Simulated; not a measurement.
# Se8RbH5, a composed functional: a self-consistent calculation at fixed positions

Program: an electronic-structure code (development build), plane waves with its own PAW datasets. The cell is a known structure type with other elements put in, then strained and with its atoms displaced. It was generated, and needn't be a real material.

## Input

Lengths are in Å, energies in eV and positions fractional. Keys for the starting density, mixing and convergence are left out.

```yaml
crystal:
  lattice:
    - [0.071168, 3.567476, -0.033459]
    - [9.315448, -1.59989, 0.165359]
    - [2.169415, 0.126514, -8.836972]
  atoms:
    - { symbol: Se, position: [0.225525, 0.482618, 0.840426] }
    - { symbol: Se, position: [0.829759, 0.531204, 0.146444] }
    - { symbol: Rb, position: [0.523898, 0.014002, 0.500442] }
    - { symbol: Se, position: [0.130361, 0.32879, 0.539042] }
    - { symbol: Se, position: [0.815764, 0.671221, 0.493818] }
    - { symbol: Se, position: [0.048438, 0.176366, 0.18203] }
    - { symbol: Se, position: [0.932044, 0.795948, 0.834644] }
    - { symbol: Se, position: [0.552441, 0.151228, 0.845707] }
    - { symbol: Se, position: [0.403706, 0.840024, 0.14384] }
    - { symbol: H, position: [0.315807, 0.593536, 0.328997] }
    - { symbol: H, position: [0.73545, 0.408051, 0.66837] }
    - { symbol: H, position: [0.284752, 0.675091, 0.982317] }
    - { symbol: H, position: [0.697615, 0.315346, 0.030235] }
    - { symbol: H, position: [0.981863, 0.000968, 0.004936] }
kpoints:
  mp_grid: { grid: [5, 2, 2], shift: [0.5, 0.0, 0.0] }
magnetization:
  spin_polarized: false
scf:
  occupations: { method: methfessel_paxton, width: 0.0406 }
  lower_state_search: "off"
hamiltonian:
  pseudopotentials: { kind: paw }
  xc:
    exchange: { pbe: { weight: 1.0, kappa: 1.288, mu: 0.2015 } }
    correlation: pbe
basis:
  ecutwfc: 420
```

## Result

- Free energy: -47036.8745 eV per cell, -3359.7768 eV per atom (its zero depends on the PAW datasets)
- Energy extrapolated to zero smearing: -47036.8748 eV per cell
- Valence electrons: 142
- k-points at the start of the run: 12
- Spin: not polarised

Electrons near each atom are the smooth valence density's integral over a sphere (radii in Å: Se 1.40, Rb 1.40, H 0.66). The spheres may overlap, only waves up to 11 Å⁻¹ are summed, and the values aren't ionic charges.

| Atom | Electrons |
|---|---|
| Se 1 | 14.49 |
| Se 2 | 14.52 |
| Rb 3 | 7.47 |
| Se 4 | 14.60 |
| Se 5 | 14.55 |
| Se 6 | 14.62 |
| Se 7 | 14.58 |
| Se 8 | 14.51 |
| Se 9 | 14.52 |
| H 10 | 0.41 |
| H 11 | 0.42 |
| H 12 | 0.44 |
| H 13 | 0.41 |
| H 14 | 0.41 |

Long-wave Fourier components of the smooth valence density, as its integral over the cell times exp(-iG·r), in electrons:

| h k l | d, Å | Re | Im |
|---|---|---|---|
| 0 1 0 | 9.113 | -9.79 | 2.00 |
| 0 0 1 | 8.869 | 13.3 | 3.57 |
| 0 1 1 | 7.207 | 8.53 | -0.05 |
| 0 1 -1 | 5.749 | 2.06 | 7.17 |
| 0 2 0 | 4.556 | -12.1 | -7.26 |
| 0 2 1 | 4.478 | 0.65 | -2.27 |
| 0 0 2 | 4.434 | 0.26 | -5.06 |
| 0 1 2 | 4.390 | -9.01 | 5.66 |
| 0 2 -1 | 3.730 | 13.3 | 0.93 |
| 0 1 -2 | 3.679 | -3.44 | 1.31 |
| 0 2 2 | 3.603 | 4.70 | 3.27 |
| 1 0 0 | 3.521 | 16.7 | 0.23 |
| 1 -1 0 | 3.476 | -3.17 | 0.23 |
| 1 0 1 | 3.345 | -1.25 | -7.67 |

This state isn't known to be the ground state.
